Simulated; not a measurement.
# Ga2H2Ge2Ca2Er2As4Cu2, PBE: a self-consistent calculation at fixed positions

Program: an electronic-structure code (development build), plane waves with its own PAW datasets. The cell is a stack of two films. It was generated, and needn't be a real material.

## Input

Lengths are in Å, energies in eV and positions fractional. Keys for the starting density, mixing and convergence are left out.

```yaml
crystal:
  lattice:
    - [4.085149, 0.067419, -0.046608]
    - [-0.072874, -4.407204, 0.03625]
    - [-0.19981, -0.143771, 16.975103]
  atoms:
    - { symbol: Ga, position: [0.904507, 0.95668, 0.123556] }
    - { symbol: Ga, position: [0.416323, 0.954893, 0.359543] }
    - { symbol: H, position: [0.90402, 0.281084, 0.116733] }
    - { symbol: H, position: [0.394111, 0.330876, 0.351281] }
    - { symbol: Ge, position: [0.437763, 0.748835, 0.044625] }
    - { symbol: Ge, position: [0.914795, 0.775145, 0.277434] }
    - { symbol: Ca, position: [0.416093, 0.348894, 0.196513] }
    - { symbol: Ca, position: [0.909548, 0.399209, 0.439947] }
    - { symbol: Er, position: [0.035072, 0.823848, 0.563718] }
    - { symbol: Er, position: [0.503944, 0.357075, 0.814668] }
    - { symbol: As, position: [0.007121, 0.359061, 0.943354] }
    - { symbol: As, position: [0.546775, 0.83899, 0.94356] }
    - { symbol: As, position: [0.491954, 0.353464, 0.600627] }
    - { symbol: As, position: [0.998135, 0.85014, 0.771336] }
    - { symbol: Cu, position: [0.00882, 0.335186, 0.694555] }
    - { symbol: Cu, position: [0.496119, 0.822384, 0.694706] }
kpoints:
  mp_grid: { grid: [5, 4, 1], shift: [0.5, 0.0, 0.0] }
magnetization:
  spin_polarized: false
scf:
  occupations: { method: fermi_dirac }
  lower_state_search: "off"
hamiltonian:
  pseudopotentials: { kind: paw }
  xc: pbe
basis:
  ecutwfc: 420
```

## Result

- Free energy: -76668.9694 eV per cell, -4791.8106 eV per atom (its zero depends on the PAW datasets)
- Energy extrapolated to zero smearing: -76668.3753 eV per cell
- Valence electrons: 218
- k-points at the start of the run: 11
- Spin: not polarised

Electrons near each atom are the smooth valence density's integral over a sphere (radii in Å: Ga 1.40, H 0.66, Ge 1.40, Ca 1.40, Er 1.40, As 1.40, Cu 1.40). The spheres may overlap, only waves up to 11 Å⁻¹ are summed, and the values aren't ionic charges.

| Atom | Electrons |
|---|---|
| Ga 1 | 12.35 |
| Ga 2 | 12.10 |
| H 3 | 0.75 |
| H 4 | 0.65 |
| Ge 5 | 14.00 |
| Ge 6 | 12.92 |
| Ca 7 | 8.45 |
| Ca 8 | 8.46 |
| Er 9 | 20.08 |
| Er 10 | 20.05 |
| As 11 | 13.81 |
| As 12 | 14.77 |
| As 13 | 14.13 |
| As 14 | 14.20 |
| Cu 15 | 18.62 |
| Cu 16 | 18.68 |

Long-wave Fourier components of the smooth valence density, as its integral over the cell times exp(-iG·r), in electrons:

| h k l | d, Å | Re | Im |
|---|---|---|---|
| 0 0 1 | 16.970 | -0.23 | 46.8 |
| 0 0 2 | 8.485 | -20.0 | -16.8 |
| 0 0 3 | 5.657 | 23.9 | 0.81 |
| 0 1 0 | 4.405 | 5.98 | 20.8 |
| 0 1 1 | 4.280 | 11.1 | -15.2 |
| 0 1 -1 | 4.247 | -12.9 | 17.0 |
| 0 0 4 | 4.242 | 2.24 | -0.43 |
| 1 0 0 | 4.083 | -1.16 | 0.12 |
| 1 0 -1 | 3.990 | -20.5 | 12.2 |
| 1 0 1 | 3.949 | -12.3 | -0.64 |
| 0 1 2 | 3.936 | 9.58 | 2.33 |
| 0 1 -2 | 3.884 | -10.7 | 13.3 |
| 1 0 -2 | 3.712 | 4.54 | 9.25 |
| 1 0 2 | 3.647 | -1.51 | -13.9 |

This state isn't known to be the ground state.
